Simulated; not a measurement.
# Ti8Br24, PBEsol: a self-consistent calculation at fixed positions

Program: an electronic-structure code (development build), plane waves with its own PAW datasets. The cell is a crystal's, with a point defect. It was generated, and needn't be a real material.

## Input

Lengths are in Å, energies in eV and positions fractional. Keys for the starting density, mixing and convergence are left out.

```yaml
crystal:
  lattice:
    - [3.322717, -1.906683, -5.918798]
    - [-3.519331, 8.798547, -5.812325]
    - [9.592033, 1.474828, 5.891834]
  atoms:
    - { symbol: Ti, position: [0.1644, 0.450697, 0.379144] }
    - { symbol: Br, position: [0.148208, 0.970563, 0.880546] }
    - { symbol: Br, position: [0.655412, 0.467389, 0.885864] }
    - { symbol: Br, position: [0.660657, 0.961988, 0.380998] }
    - { symbol: Br, position: [0.335529, 0.038787, 0.616217] }
    - { symbol: Br, position: [0.34956, 0.533972, 0.111938] }
    - { symbol: Br, position: [0.84831, 0.030664, 0.103777] }
    - { symbol: Br, position: [0.84174, 0.53616, 0.613991] }
    - { symbol: Br, position: [0.013811, 0.206443, 0.460461] }
    - { symbol: Br, position: [0.020949, 0.711968, 0.960936] }
    - { symbol: Br, position: [0.515531, 0.220502, 0.975199] }
    - { symbol: Br, position: [0.505583, 0.710999, 0.458584] }
    - { symbol: Br, position: [0.477159, 0.286004, 0.533414] }
    - { symbol: Br, position: [0.490044, 0.796897, 0.045696] }
    - { symbol: Br, position: [0.995718, 0.295513, 0.036769] }
    - { symbol: Br, position: [0.978121, 0.794137, 0.540054] }
    - { symbol: Ti, position: [0.175787, 0.411271, 0.575183] }
    - { symbol: Ti, position: [0.184935, 0.908598, 0.076437] }
    - { symbol: Ti, position: [0.651038, 0.408078, 0.074645] }
    - { symbol: Ti, position: [0.66406, 0.898231, 0.572905] }
    - { symbol: Br, position: [0.308049, 0.088771, 0.426578] }
    - { symbol: Ti, position: [0.327403, 0.607219, 0.928489] }
    - { symbol: Ti, position: [0.827782, 0.099227, 0.921813] }
    - { symbol: Ti, position: [0.8267, 0.596291, 0.426266] }
    - { symbol: Br, position: [0.181795, 0.378437, 0.790073] }
    - { symbol: Br, position: [0.157642, 0.879134, 0.287996] }
    - { symbol: Br, position: [0.641971, 0.378687, 0.294109] }
    - { symbol: Br, position: [0.668959, 0.889456, 0.790102] }
    - { symbol: Br, position: [0.342121, 0.119459, 0.213059] }
    - { symbol: Br, position: [0.346139, 0.609325, 0.69292] }
    - { symbol: Br, position: [0.833885, 0.125486, 0.717055] }
    - { symbol: Br, position: [0.834131, 0.617615, 0.220559] }
kpoints:
  mp_grid: { grid: [3, 2, 2], shift: [0.5, 0.5, 0.0] }
magnetization:
  spin_polarized: false
scf:
  occupations: { method: fermi_dirac }
  lower_state_search: "off"
hamiltonian:
  pseudopotentials: { kind: paw }
  xc: pbesol
basis:
  ecutwfc: 420
```

## Result

- Free energy: -85488.3452 eV per cell, -2671.5108 eV per atom (its zero depends on the PAW datasets)
- Energy extrapolated to zero smearing: -85487.7754 eV per cell
- Valence electrons: 264
- k-points at the start of the run: 6
- Spin: not polarised

Electrons near each atom are the smooth valence density's integral over a sphere (radii in Å: Ti 1.40, Br 1.40). The spheres may overlap, only waves up to 11 Å⁻¹ are summed, and the values aren't ionic charges.

| Atom | Electrons |
|---|---|
| Ti 1 | 10.65 |
| Br 2 | 6.13 |
| Br 3 | 6.12 |
| Br 4 | 6.08 |
| Br 5 | 6.13 |
| Br 6 | 6.19 |
| Br 7 | 6.15 |
| Br 8 | 6.13 |
| Br 9 | 6.24 |
| Br 10 | 6.26 |
| Br 11 | 6.34 |
| Br 12 | 6.27 |
| Br 13 | 6.19 |
| Br 14 | 6.28 |
| Br 15 | 6.17 |
| Br 16 | 6.27 |
| Ti 17 | 11.29 |
| Ti 18 | 11.17 |
| Ti 19 | 11.30 |
| Ti 20 | 11.18 |
| Br 21 | 6.48 |
| Ti 22 | 11.16 |
| Ti 23 | 11.20 |
| Ti 24 | 11.22 |
| Br 25 | 6.12 |
| Br 26 | 6.10 |
| Br 27 | 6.09 |
| Br 28 | 6.17 |
| Br 29 | 6.14 |
| Br 30 | 6.15 |
| Br 31 | 6.12 |
| Br 32 | 6.16 |

Long-wave Fourier components of the smooth valence density, as its integral over the cell times exp(-iG·r), in electrons:

| h k l | d, Å | Re | Im |
|---|---|---|---|
| 0 0 1 | 10.207 | 0.28 | -2.08 |
| 0 1 0 | 9.993 | -8.41 | 1.19 |
| 0 1 -1 | 9.481 | 7.05 | -7.62 |
| 1 0 0 | 7.023 | 1.47 | -2.35 |
| 0 1 1 | 5.965 | 8.39 | 2.71 |
| 1 0 -1 | 5.909 | -2.96 | -0.40 |
| 1 1 -1 | 5.896 | 85.5 | -4.54 |
| 1 1 0 | 5.883 | 1.66 | 5.52 |
| 1 0 1 | 5.670 | -6.72 | -1.43 |
| 0 1 -2 | 5.641 | -4.16 | 8.69 |
| 1 -1 0 | 5.618 | 3.11 | 9.32 |
| 0 2 -1 | 5.532 | -6.83 | -4.18 |
| 1 -1 1 | 5.421 | -42.5 | -7.14 |
| 0 0 2 | 5.104 | 49.1 | 0.62 |

This state isn't known to be the ground state.
